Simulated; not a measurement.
# Pt5Ce, r2SCAN: a self-consistent calculation at fixed positions

Program: an electronic-structure code (development build), plane waves with its own PAW datasets. The cell is a known structure type with other elements put in, at an estimated volume. It was generated, and needn't be a real material.

## Input

Lengths are in Å, energies in eV and positions fractional. Keys for the starting density, mixing and convergence are left out.

```yaml
crystal:
  lattice:
    - [5.40480792, 0.0, 0.0]
    - [-2.70240346, 4.68070188, 0.0]
    - [0.0, 0.0, 4.36204449]
  atoms:
    - { symbol: Pt, position: [0.3333, 0.6667, 0.0] }
    - { symbol: Pt, position: [0.6666, 0.3333, 0.0] }
    - { symbol: Ce, position: [0.0, 0.0, 0.0] }
    - { symbol: Pt, position: [0.5, 0.0, 0.5] }
    - { symbol: Pt, position: [0.5, 0.5, 0.5] }
    - { symbol: Pt, position: [0.0, 0.5, 0.5] }
kpoints:
  mp_grid: { grid: [4, 4, 4], shift: [0.0, 0.0, 0.5] }
magnetization:
  spin_polarized: false
scf:
  occupations: { method: fermi_dirac }
  lower_state_search: standard
hamiltonian:
  pseudopotentials: { kind: paw }
  xc: r2scan
basis:
  ecutwfc: 500
```

## Result

- Free energy: -69278.3843 eV per cell, -11546.3974 eV per atom (its zero depends on the PAW datasets)
- Energy extrapolated to zero smearing: -69278.2466 eV per cell
- Valence electrons: 102
- k-points at the start of the run: 14
- Spin: not polarised

Electrons near each atom are the smooth valence density's integral over a sphere (radii in Å: Pt 1.40, Ce 1.40). The spheres may overlap, only waves up to 11 Å⁻¹ are summed, and the values aren't ionic charges.

| Atom | Electrons |
|---|---|
| Pt 1 | 17.16 |
| Pt 2 | 17.16 |
| Ce 3 | 9.19 |
| Pt 4 | 17.16 |
| Pt 5 | 17.17 |
| Pt 6 | 17.17 |

Long-wave Fourier components of the smooth valence density, as its integral over the cell times exp(-iG·r), in electrons:

| h k l | d, Å | Re | Im |
|---|---|---|---|
| 0 1 0 | 4.681 | -21.3 | 0.00 |
| 1 0 0 | 4.681 | -21.3 | 0.00 |
| 1 -1 0 | 4.681 | -21.3 | 0.00 |
| 0 0 1 | 4.362 | -6.69 | 0.00 |
| 0 1 1 | 3.191 | 4.96 | 0.00 |
| 0 1 -1 | 3.191 | 4.96 | 0.00 |
| 1 0 1 | 3.191 | 4.95 | 0.00 |
| 1 0 -1 | 3.191 | 4.95 | 0.00 |
| 1 -1 1 | 3.191 | 4.95 | 0.00 |
| 1 -1 -1 | 3.191 | 4.95 | 0.00 |
| 1 1 0 | 2.702 | 13.2 | 0.01 |
| 1 -2 0 | 2.702 | 13.2 | 0.01 |
| 2 -1 0 | 2.702 | 13.2 | 0.01 |
| 0 2 0 | 2.340 | 18.8 | 0.00 |

This state isn't known to be the ground state.
